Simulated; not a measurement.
# B2Ir3Er, r2SCAN: a self-consistent calculation at fixed positions

Program: an electronic-structure code (development build), plane waves with its own PAW datasets. The cell is a slab in vacuum. It was generated, and needn't be a real material.

## Input

Lengths are in Å, energies in eV and positions fractional. Keys for the starting density, mixing and convergence are left out.

```yaml
crystal:
  lattice:
    - [5.431393, 0.0, 0.0]
    - [-0.009613, -3.055321, 0.0]
    - [0.0, 0.0, 17.610665]
  atoms:
    - { symbol: B, position: [0.925716, 0.930261, 0.123859] }
    - { symbol: B, position: [0.405205, 0.993591, 0.04523] }
    - { symbol: Ir, position: [0.889579, 0.54365, 0.215326] }
    - { symbol: Ir, position: [0.676329, 0.525461, 0.088855] }
    - { symbol: Ir, position: [0.130122, 0.498372, 0.093335] }
    - { symbol: Er, position: [0.402412, 0.994703, 0.223787] }
kpoints:
  mp_grid: { grid: [4, 6, 1], shift: [0.5, 0.0, 0.0] }
magnetization:
  spin_polarized: false
scf:
  occupations: { method: gaussian, width: 0.0882 }
hamiltonian:
  pseudopotentials: { kind: paw }
  xc: r2scan
basis:
  ecutwfc: 500
```

## Result

- Free energy: -48252.0915 eV per cell, -8042.0152 eV per atom (its zero depends on the PAW datasets)
- Energy extrapolated to zero smearing: -48252.0417 eV per cell
- Valence electrons: 79
- k-points at the start of the run: 12
- Spin: not polarised

Electrons near each atom are the smooth valence density's integral over a sphere (radii in Å: B 1.15, Ir 1.40, Er 1.40). The spheres may overlap, only waves up to 11 Å⁻¹ are summed, and the values aren't ionic charges.

| Atom | Electrons |
|---|---|
| B 1 | 4.13 |
| B 2 | 2.58 |
| Ir 3 | 16.21 |
| Ir 4 | 16.44 |
| Ir 5 | 16.66 |
| Er 6 | 20.01 |

Long-wave Fourier components of the smooth valence density, as its integral over the cell times exp(-iG·r), in electrons:

| h k l | d, Å | Re | Im |
|---|---|---|---|
| 0 0 1 | 17.611 | 40.2 | -58.6 |
| 0 0 2 | 8.805 | -18.5 | -46.5 |
| 0 0 3 | 5.870 | -22.5 | -3.84 |
| 1 0 0 | 5.431 | -0.71 | 0.54 |
| 1 0 1 | 5.190 | 1.85 | 3.28 |
| 1 0 -1 | 5.190 | 2.53 | 0.35 |
| 1 0 2 | 4.623 | 6.30 | -1.11 |
| 1 0 -2 | 4.623 | 1.74 | 6.03 |
| 0 0 4 | 4.403 | 3.91 | -0.46 |
| 1 0 3 | 3.987 | 1.93 | -8.29 |
| 1 0 -3 | 3.987 | -6.50 | 6.68 |
| 0 0 5 | 3.522 | -0.85 | -22.7 |
| 1 0 4 | 3.420 | -7.43 | -5.79 |
| 1 0 -4 | 3.420 | -10.3 | -2.28 |

This state isn't known to be the ground state.
